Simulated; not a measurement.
# H6Sr2CuW, a composed functional: a self-consistent calculation at fixed positions

Program: an electronic-structure code (development build), plane waves with its own PAW datasets. The cell is a known structure type with other elements put in, at an estimated volume. It was generated, and needn't be a real material.

## Input

Lengths are in Å, energies in eV and positions fractional. Keys for the starting density, mixing and convergence are left out.

```yaml
crystal:
  lattice:
    - [0.0, 5.290729, 0.0]
    - [5.290729, 0.0, 0.0]
    - [2.645364, 2.645364, -4.101001]
  atoms:
    - { symbol: H, position: [0.2261, 0.2261, 0.5478] }
    - { symbol: H, position: [0.7739, 0.7739, 0.4522] }
    - { symbol: Sr, position: [0.75, 0.25, 0.5] }
    - { symbol: Sr, position: [0.25, 0.75, 0.5] }
    - { symbol: H, position: [0.2872, 0.207, 0.0] }
    - { symbol: H, position: [0.207, 0.7128, 0.0] }
    - { symbol: H, position: [0.7128, 0.793, 0.0] }
    - { symbol: H, position: [0.793, 0.2872, 0.0] }
    - { symbol: Cu, position: [0.5, 0.5, 0.0] }
    - { symbol: W, position: [0.0, 0.0, 0.0] }
kpoints:
  mp_grid: { grid: [2, 2, 3], shift: [0, 0, 0] }
magnetization:
  spin_polarized: false
scf:
  occupations: { method: fermi_dirac, width: 0.011 }
hamiltonian:
  pseudopotentials: { kind: paw }
  xc: { preset: r2scan0, exx: 0.336 }
basis:
  ecutwfc: 500
```

## Result

The hybrid ran on the mesh above. Its free energy and density were then corrected to a 4×4×5 mesh, by adding the change that an r2SCAN run showed between the two meshes.

- Free energy: -24226.8632 eV per cell, -2422.6863 eV per atom (its zero depends on the PAW datasets)
- Valence electrons: 59
- k-points at the start of the run: 8
- Spin: not polarised

Electrons near each atom are the smooth valence density's integral over a sphere (radii in Å: H 0.66, Sr 1.40, Cu 1.40, W 1.40). The spheres may overlap, only waves up to 11 Å⁻¹ are summed, and the values aren't ionic charges.

| Atom | Electrons |
|---|---|
| H 1 | 0.69 |
| H 2 | 0.69 |
| Sr 3 | 8.06 |
| Sr 4 | 8.06 |
| H 5 | 0.69 |
| H 6 | 0.69 |
| H 7 | 0.69 |
| H 8 | 0.69 |
| Cu 9 | 18.37 |
| W 10 | 12.62 |

Long-wave Fourier components of the smooth valence density, as its integral over the cell times exp(-iG·r), in electrons:

| h k l | d, Å | Re | Im |
|---|---|---|---|
| 0 1 0 | 4.446 | -5.96 | 0.00 |
| 0 1 1 | 4.446 | -5.95 | 0.00 |
| 1 0 0 | 4.446 | -5.97 | 0.00 |
| 1 0 1 | 4.446 | -5.93 | 0.00 |
| 0 0 1 | 4.101 | 15.2 | 0.00 |
| 1 1 1 | 3.741 | 14.9 | 0.00 |
| 1 -1 0 | 3.741 | 14.9 | 0.00 |
| 1 1 2 | 2.764 | 27.6 | 0.00 |
| 1 -1 1 | 2.764 | 27.6 | 0.00 |
| 1 -1 -1 | 2.764 | 27.5 | 0.00 |
| 1 1 0 | 2.764 | 27.5 | 0.00 |
| 0 2 1 | 2.645 | 26.9 | 0.00 |
| 2 0 1 | 2.645 | 26.9 | 0.00 |
| 0 1 -1 | 2.429 | -8.44 | 0.00 |

This state isn't known to be the ground state.
